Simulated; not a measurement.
# F6NaMnCs, r2SCAN: a self-consistent calculation at fixed positions

Program: an electronic-structure code (development build), plane waves with its own PAW datasets. The cell is a crystal's, with a point defect. It was generated, and needn't be a real material.

## Input

Lengths are in Å, energies in eV and positions fractional. Keys for the starting density, mixing and convergence are left out.

```yaml
crystal:
  lattice:
    - [0.015483, 4.448091, 4.205752]
    - [4.366775, -0.079787, 4.301022]
    - [4.310383, 4.486969, -0.023395]
  atoms:
    - { symbol: F, position: [0.741027, 0.25883, 0.235154] }
    - { symbol: F, position: [0.213967, 0.793926, 0.193861] }
    - { symbol: F, position: [0.2417, 0.764671, 0.742626] }
    - { symbol: F, position: [0.773809, 0.205844, 0.82324] }
    - { symbol: F, position: [0.266044, 0.228752, 0.735497] }
    - { symbol: F, position: [0.812366, 0.752586, 0.205019] }
    - { symbol: Na, position: [0.53951, 0.524187, 0.451061] }
    - { symbol: Mn, position: [0.01409, 0.019833, 0.955756] }
    - { symbol: Cs, position: [0.270165, 0.225262, 0.253215] }
kpoints:
  mp_grid: { grid: [4, 4, 4], shift: [0.0, 0.5, 0.5] }
magnetization:
  spin_polarized: false
scf:
  occupations: { method: methfessel_paxton, width: 0.0553 }
  lower_state_search: "off"
hamiltonian:
  pseudopotentials: { kind: paw }
  xc: r2scan
basis:
  ecutwfc: 500
```

## Result

- Free energy: -15940.7045 eV per cell, -1771.1894 eV per atom (its zero depends on the PAW datasets)
- Energy extrapolated to zero smearing: -15940.7014 eV per cell
- Valence electrons: 75
- k-points at the start of the run: 32
- Spin: not polarised

Electrons near each atom are the smooth valence density's integral over a sphere (radii in Å: F 0.96, Na 1.40, Mn 1.40, Cs 1.40). The spheres may overlap, only waves up to 11 Å⁻¹ are summed, and the values aren't ionic charges.

| Atom | Electrons |
|---|---|
| F 1 | 6.66 |
| F 2 | 6.64 |
| F 3 | 6.65 |
| F 4 | 6.73 |
| F 5 | 6.65 |
| F 6 | 6.67 |
| Na 7 | 8.40 |
| Mn 8 | 15.03 |
| Cs 9 | 6.71 |

Long-wave Fourier components of the smooth valence density, as its integral over the cell times exp(-iG·r), in electrons:

| h k l | d, Å | Re | Im |
|---|---|---|---|
| 0 1 0 | 5.128 | 10.5 | -6.06 |
| 0 0 1 | 5.040 | 11.2 | -4.93 |
| 1 1 1 | 5.008 | 10.9 | 7.15 |
| 1 0 0 | 4.980 | 8.43 | -5.29 |
| 1 0 1 | 4.506 | 29.1 | 4.45 |
| 0 1 1 | 4.330 | 25.9 | 4.76 |
| 1 1 0 | 4.263 | 26.3 | -3.00 |
| 0 1 -1 | 3.139 | 10.3 | -7.15 |
| 1 -1 0 | 3.136 | 9.74 | -6.39 |
| 1 1 2 | 3.108 | 11.0 | 6.15 |
| 1 2 1 | 3.063 | 8.73 | -2.22 |
| 2 1 1 | 3.056 | 10.6 | 0.70 |
| 1 0 -1 | 3.013 | 7.96 | -1.83 |
| 1 -1 1 | 2.725 | -5.67 | -0.58 |

This state isn't known to be the ground state.
